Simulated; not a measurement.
# F6MnRb2Na, r2SCAN: a self-consistent calculation at fixed positions

Program: an electronic-structure code (development build), plane waves with its own PAW datasets. The cell is strained, with displaced atoms. It was generated, and needn't be a real material.

## Input

Lengths are in Å, energies in eV and positions fractional. Keys for the starting density, mixing and convergence are left out.

```yaml
crystal:
  lattice:
    - [0.037614, 5.906949, -0.031303]
    - [6.068124, 0.037614, -0.086562]
    - [3.116236, 2.995197, -4.415136]
  atoms:
    - { symbol: F, position: [0.229503, 0.223289, 0.552452] }
    - { symbol: F, position: [0.768118, 0.774793, 0.466273] }
    - { symbol: Mn, position: [0.997981, 0.99879, 0.997188] }
    - { symbol: Rb, position: [0.759114, 0.241195, 0.515329] }
    - { symbol: Rb, position: [0.223156, 0.73872, 0.515124] }
    - { symbol: F, position: [0.214434, 0.222927, 0.998456] }
    - { symbol: F, position: [0.208918, 0.776841, 0.017215] }
    - { symbol: F, position: [0.777557, 0.773171, 0.001576] }
    - { symbol: F, position: [0.797195, 0.244502, 0.977022] }
    - { symbol: Na, position: [0.516059, 0.489926, 0.000479] }
kpoints:
  mp_grid: { grid: [4, 4, 4], shift: [0.5, 0.0, 0.0] }
magnetization:
  spin_polarized: false
scf:
  occupations: { method: fermi_dirac }
  lower_state_search: "off"
hamiltonian:
  pseudopotentials: { kind: paw }
  xc: r2scan
basis:
  ecutwfc: 500
```

## Result

- Free energy: -16817.4153 eV per cell, -1681.7415 eV per atom (its zero depends on the PAW datasets)
- Energy extrapolated to zero smearing: -16817.2303 eV per cell
- Valence electrons: 84
- k-points at the start of the run: 32
- Spin: not polarised

Electrons near each atom are the smooth valence density's integral over a sphere (radii in Å: F 0.96, Mn 1.40, Rb 1.40, Na 1.40). The spheres may overlap, only waves up to 11 Å⁻¹ are summed, and the values aren't ionic charges.

| Atom | Electrons |
|---|---|
| F 1 | 6.73 |
| F 2 | 6.72 |
| Mn 3 | 15.55 |
| Rb 4 | 7.46 |
| Rb 5 | 7.47 |
| F 6 | 6.74 |
| F 7 | 6.76 |
| F 8 | 6.75 |
| F 9 | 6.76 |
| Na 10 | 8.32 |

Long-wave Fourier components of the smooth valence density, as the integral over the cell of the density times exp(-iG·r), in electrons:

| h k l | d, Å | Re | Im |
|---|---|---|---|
| 0 1 1 | 5.046 | 11.6 | -0.39 |
| 0 1 0 | 4.912 | 10.2 | -0.44 |
| 1 0 1 | 4.912 | 10.0 | 1.19 |
| 1 0 0 | 4.865 | 14.0 | 1.05 |
| 0 0 1 | 4.355 | 20.7 | 2.29 |
| 1 1 1 | 4.258 | 21.2 | -2.00 |
| 1 -1 0 | 4.206 | 21.2 | -1.45 |
| 1 1 2 | 3.087 | 15.5 | -0.15 |
| 1 -1 -1 | 3.044 | 15.9 | -1.28 |
| 0 2 1 | 3.033 | 15.5 | 1.87 |
| 1 -1 1 | 3.006 | 14.9 | -1.70 |
| 1 1 0 | 3.003 | 14.9 | -0.55 |
| 2 0 1 | 2.953 | 15.5 | -1.58 |
| 0 1 2 | 2.648 | 4.64 | 0.39 |

This state isn't known to be the ground state. Spin polarisation was switched off, and a magnetic state may lie much lower.
